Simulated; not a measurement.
# K4O6Te2, r2SCAN: a self-consistent calculation at fixed positions

Program: an electronic-structure code (development build), plane waves with its own PAW datasets. The cell is a slab in vacuum. It was generated, and needn't be a real material.

## Input

Lengths are in Å, energies in eV and positions fractional. Keys for the starting density, mixing and convergence are left out.

```yaml
crystal:
  lattice:
    - [6.416368, 0.0, 0.0]
    - [0.01224, -7.217949, 0.0]
    - [0.0, 0.0, 21.68162066]
  atoms:
    - { symbol: K, position: [0.100623, 0.003782, 0.42104465] }
    - { symbol: O, position: [0.416446, 0.26186, 0.44923755] }
    - { symbol: O, position: [0.851069, 0.25705, 0.49076057] }
    - { symbol: O, position: [0.518246, 0.258531, 0.57762925] }
    - { symbol: O, position: [0.766327, 0.739367, 0.39203711] }
    - { symbol: O, position: [0.842404, 0.739956, 0.60796289] }
    - { symbol: O, position: [0.169243, 0.738842, 0.51941287] }
    - { symbol: K, position: [0.595974, 0.625344, 0.50762598] }
    - { symbol: K, position: [0.098927, 0.374433, 0.59121159] }
    - { symbol: Te, position: [0.594691, 0.14528, 0.50530384] }
    - { symbol: Te, position: [0.093519, 0.854483, 0.59164172] }
    - { symbol: K, position: [0.100578, 0.497681, 0.42165093] }
kpoints:
  mp_grid: { grid: [3, 3, 1], shift: [0.5, 0.5, 0.0] }
magnetization:
  spin_polarized: false
scf:
  occupations: { method: fermi_dirac, width: 0.0209 }
  lower_state_search: "off"
hamiltonian:
  pseudopotentials: { kind: paw }
  xc: r2scan
efield:
  axis: 3
  dipole_correction: true
basis:
  ecutwfc: 500
```

## Result

- Free energy: -23567.9407 eV per cell, -1963.9951 eV per atom (its zero depends on the PAW datasets)
- Energy extrapolated to zero smearing: -23567.9122 eV per cell
- Valence electrons: 104
- k-points at the start of the run: 5
- Spin: not polarised

Electrons near each atom are the smooth valence density's integral over a sphere (radii in Å: K 1.40, O 0.95, Te 1.40). The spheres may overlap, only waves up to 11 Å⁻¹ are summed, and the values aren't ionic charges.

| Atom | Electrons |
|---|---|
| K 1 | 7.81 |
| O 2 | 5.70 |
| O 3 | 5.72 |
| O 4 | 5.71 |
| O 5 | 5.34 |
| O 6 | 5.65 |
| O 7 | 5.70 |
| K 8 | 7.82 |
| K 9 | 7.80 |
| Te 10 | 14.95 |
| Te 11 | 14.63 |
| K 12 | 7.82 |

Long-wave Fourier components of the smooth valence density, as its integral over the cell times exp(-iG·r), in electrons:

| h k l | d, Å | Re | Im |
|---|---|---|---|
| 0 0 1 | 21.682 | -93.1 | 7.22 |
| 0 0 2 | 10.841 | 64.8 | -11.3 |
| 0 0 3 | 7.227 | -29.9 | 10.7 |
| 0 1 0 | 7.218 | 4.04 | -0.19 |
| 0 1 1 | 6.848 | -6.82 | 4.52 |
| 0 1 -1 | 6.848 | -0.55 | 1.10 |
| 1 0 0 | 6.416 | 11.1 | -0.52 |
| 1 0 1 | 6.153 | -4.75 | 3.59 |
| 1 0 -1 | 6.153 | -9.10 | -3.70 |
| 0 1 2 | 6.008 | 8.32 | -11.8 |
| 0 1 -2 | 6.008 | -2.77 | -6.32 |
| 1 0 2 | 5.522 | -6.68 | -3.32 |
| 1 0 -2 | 5.522 | -0.68 | 7.15 |
| 0 0 4 | 5.420 | 0.49 | -6.02 |

This state isn't known to be the ground state.
